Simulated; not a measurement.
# Rb3Hg3F9, r2SCAN: a self-consistent calculation at fixed positions

Program: an electronic-structure code (development build), plane waves with its own PAW datasets. The cell is a slab in vacuum. It was generated, and needn't be a real material.

## Input

Lengths are in Å, energies in eV and positions fractional. Keys for the starting density, mixing and convergence are left out.

```yaml
crystal:
  lattice:
    - [4.435651, 0.0, 0.0]
    - [-0.065977, -6.249847, 0.0]
    - [0.0, 0.0, 24.87981377]
  atoms:
    - { symbol: Rb, position: [0.99978, 0.36235, 0.40334218] }
    - { symbol: Rb, position: [0.01279, 0.856298, 0.53005486] }
    - { symbol: Rb, position: [0.047096, 0.351811, 0.65835757] }
    - { symbol: Hg, position: [0.511648, 0.85678, 0.40741494] }
    - { symbol: Hg, position: [0.514178, 0.357146, 0.52749005] }
    - { symbol: Hg, position: [0.512527, 0.856945, 0.65584288] }
    - { symbol: F, position: [0.501296, 0.127864, 0.34175391] }
    - { symbol: F, position: [0.504286, 0.616515, 0.47142371] }
    - { symbol: F, position: [0.514791, 0.115633, 0.59505136] }
    - { symbol: F, position: [0.004966, 0.876171, 0.40304923] }
    - { symbol: F, position: [0.015494, 0.344656, 0.53138133] }
    - { symbol: F, position: [0.02457, 0.857236, 0.65733269] }
    - { symbol: F, position: [0.499875, 0.636153, 0.34164243] }
    - { symbol: F, position: [0.504681, 0.125402, 0.46539883] }
    - { symbol: F, position: [0.507439, 0.603454, 0.59404462] }
kpoints:
  mp_grid: { grid: [4, 3, 1], shift: [0.5, 0.5, 0.0] }
magnetization:
  spin_polarized: false
scf:
  occupations: { method: cold, width: 0.0876 }
  lower_state_search: "off"
hamiltonian:
  pseudopotentials: { kind: paw }
  xc: r2scan
efield:
  axis: 3
  dipole_correction: true
basis:
  ecutwfc: 500
```

## Result

- Free energy: -58606.6252 eV per cell, -3907.1083 eV per atom (its zero depends on the PAW datasets)
- Energy extrapolated to zero smearing: -58606.6186 eV per cell
- Valence electrons: 150
- k-points at the start of the run: 6
- Spin: not polarised

Electrons near each atom are the smooth valence density's integral over a sphere (radii in Å: Rb 1.40, Hg 1.40, F 0.96). The spheres may overlap, only waves up to 11 Å⁻¹ are summed, and the values aren't ionic charges.

| Atom | Electrons |
|---|---|
| Rb 1 | 7.44 |
| Rb 2 | 7.45 |
| Rb 3 | 7.44 |
| Hg 4 | 18.44 |
| Hg 5 | 18.58 |
| Hg 6 | 18.57 |
| F 7 | 6.55 |
| F 8 | 6.73 |
| F 9 | 6.71 |
| F 10 | 6.69 |
| F 11 | 6.72 |
| F 12 | 6.68 |
| F 13 | 6.58 |
| F 14 | 6.72 |
| F 15 | 6.71 |

Long-wave Fourier components of the smooth valence density, as its integral over the cell times exp(-iG·r), in electrons:

| h k l | d, Å | Re | Im |
|---|---|---|---|
| 0 0 1 | 24.880 | -117 | 9.42 |
| 0 0 2 | 12.440 | 44.1 | -7.05 |
| 0 0 3 | 8.293 | 16.4 | -5.24 |
| 0 1 0 | 6.250 | 11.5 | 12.3 |
| 0 0 4 | 6.220 | -30.3 | 13.6 |
| 0 1 1 | 6.061 | -6.16 | -3.64 |
| 0 1 -1 | 6.061 | -3.31 | -5.11 |
| 0 1 2 | 5.585 | -14.4 | -8.68 |
| 0 1 -2 | 5.585 | -5.74 | -17.2 |
| 0 1 3 | 4.991 | 37.8 | 12.2 |
| 0 1 -3 | 4.991 | 5.44 | 40.2 |
| 0 0 5 | 4.976 | 6.89 | -6.84 |
| 1 0 0 | 4.435 | -48.4 | 1.06 |
| 0 1 4 | 4.409 | -47.7 | -5.18 |

This state isn't known to be the ground state.
